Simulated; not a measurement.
# Ba2S4, a composed functional: a self-consistent calculation at fixed positions

Program: an electronic-structure code (development build), plane waves with its own PAW datasets. The cell is a known structure type with other elements put in, then strained and with its atoms displaced. It was generated, and needn't be a real material.

## Input

Lengths are in Å, energies in eV and positions fractional. Keys for the starting density, mixing and convergence are left out.

```yaml
crystal:
  lattice:
    - [0.011594, 4.700124, 0.022073]
    - [4.635086, -2.338513, -0.012215]
    - [-0.425689, 2.312238, -7.82765]
  atoms:
    - { symbol: Ba, position: [0.132396, 0.738439, 0.756632] }
    - { symbol: Ba, position: [0.869725, 0.250224, 0.259125] }
    - { symbol: S, position: [0.78205, 0.792404, 0.48009] }
    - { symbol: S, position: [0.47353, 0.70015, 0.024638] }
    - { symbol: S, position: [0.180197, 0.203926, 0.531733] }
    - { symbol: S, position: [0.540075, 0.30803, 0.973623] }
kpoints:
  mp_grid: { grid: [5, 4, 3], shift: [0.5, 0.5, 0.5] }
magnetization:
  spin_polarized: false
scf:
  occupations: { method: fermi_dirac }
  lower_state_search: "off"
hamiltonian:
  pseudopotentials: { kind: paw }
  xc: { exchange: r2scan, correlation: pbe }
basis:
  ecutwfc: 500
```

## Result

- Free energy: -15561.3510 eV per cell, -2593.5585 eV per atom (its zero depends on the PAW datasets)
- Energy extrapolated to zero smearing: -15561.3510 eV per cell
- Valence electrons: 44
- k-points at the start of the run: 30
- Spin: not polarised

Electrons near each atom are the smooth valence density's integral over a sphere (radii in Å: Ba 1.40, S 1.32). The spheres may overlap, only waves up to 11 Å⁻¹ are summed, and the values aren't ionic charges.

| Atom | Electrons |
|---|---|
| Ba 1 | 7.38 |
| Ba 2 | 7.37 |
| S 3 | 5.37 |
| S 4 | 5.40 |
| S 5 | 5.37 |
| S 6 | 5.40 |

Long-wave Fourier components of the smooth valence density, as its integral over the cell times exp(-iG·r), in electrons:

| h k l | d, Å | Re | Im |
|---|---|---|---|
| 0 0 1 | 7.838 | -0.11 | 0.47 |
| 0 1 0 | 4.634 | -0.95 | 0.09 |
| 1 0 0 | 4.090 | 2.06 | 0.57 |
| 0 1 -1 | 4.088 | 3.47 | 0.86 |
| 1 -1 1 | 4.059 | 1.47 | -1.21 |
| 1 -1 0 | 4.026 | 0.59 | 1.13 |
| 1 0 1 | 4.023 | -1.19 | -0.23 |
| 0 0 2 | 3.919 | 4.03 | 0.56 |
| 0 1 1 | 3.897 | -12.2 | 0.19 |
| 1 0 -1 | 3.328 | -14.5 | -0.42 |
| 1 -1 2 | 3.293 | 14.3 | -0.65 |
| 1 -1 -1 | 3.240 | -11.0 | -0.85 |
| 1 0 2 | 3.222 | -11.1 | 0.76 |
| 0 1 -2 | 3.077 | -0.11 | 0.39 |

This state isn't known to be the ground state.
